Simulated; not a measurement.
# NiCl2, a composed functional: a self-consistent calculation at fixed positions

Program: an electronic-structure code (development build), plane waves with its own PAW datasets. The cell is a known structure type with other elements put in, at an estimated volume. It was generated, and needn't be a real material.

## Input

Lengths are in Å, energies in eV and positions fractional. Keys for the starting density, mixing and convergence are left out.

```yaml
crystal:
  lattice:
    - [3.579195, 0.0, 0.0]
    - [-1.789598, 3.099676, 0.0]
    - [-1.789598, 1.033225, 5.410628]
  atoms:
    - { symbol: Ni, position: [0.0, 0.0, 0.0], spin: 2.0 }
    - { symbol: Cl, position: [0.25, 0.75, 0.75] }
    - { symbol: Cl, position: [0.75, 0.25, 0.25] }
kpoints:
  mp_grid: { grid: [6, 6, 4], shift: [0, 0, 0] }
magnetization:
  spin_polarized: true
scf:
  occupations: { method: fermi_dirac }
hamiltonian:
  pseudopotentials: { kind: paw }
  xc: { exchange: pbe, correlation: pbe, exx: { coeff: 0.377 } }
basis:
  ecutwfc: 420
```

## Result

- Free energy: -8003.0150 eV per cell, -2667.6717 eV per atom (its zero depends on the PAW datasets)
- Energy extrapolated to zero smearing: -8003.0150 eV per cell
- Valence electrons: 32
- k-points at the start of the run: 47
- Spin: collinear
- Total spin moment of the cell: about 2.0 μB

Electrons near each atom are the smooth valence density's integral over a sphere (radii in Å: Ni 1.38, Cl 1.28). The spheres may overlap, only waves up to 11 Å⁻¹ are summed, and the values aren't ionic charges. The spin moments are the program's own, from other spheres that don't overlap.

| Atom | Electrons | Spin moment, μB |
|---|---|---|
| Ni 1 | 16.99 | 1.78 |
| Cl 2 | 6.28 | 0.10 |
| Cl 3 | 6.28 | 0.10 |

Long-wave Fourier components of the smooth valence density, as its integral over the cell times exp(-iG·r), in electrons:

| h k l | d, Å | Re | Im |
|---|---|---|---|
| 0 0 1 | 5.411 | 16.1 | 0.00 |
| 0 1 0 | 3.045 | 13.5 | 0.00 |
| 1 0 0 | 3.045 | 13.5 | 0.00 |
| 1 -1 -1 | 3.045 | 13.5 | 0.00 |
| 0 1 1 | 2.896 | 6.50 | 0.00 |
| 1 -1 0 | 2.896 | 6.50 | 0.00 |
| 1 0 -1 | 2.896 | 6.50 | 0.00 |
| 0 0 2 | 2.705 | 6.84 | 0.00 |
| 0 1 -1 | 2.463 | 17.0 | 0.00 |
| 1 -1 -2 | 2.463 | 17.0 | 0.00 |
| 1 0 1 | 2.463 | 17.0 | 0.00 |
| 0 1 2 | 2.242 | 11.3 | 0.00 |
| 1 -1 1 | 2.242 | 11.3 | 0.00 |
| 1 0 -2 | 2.242 | 11.3 | 0.00 |

This state isn't known to be the ground state.
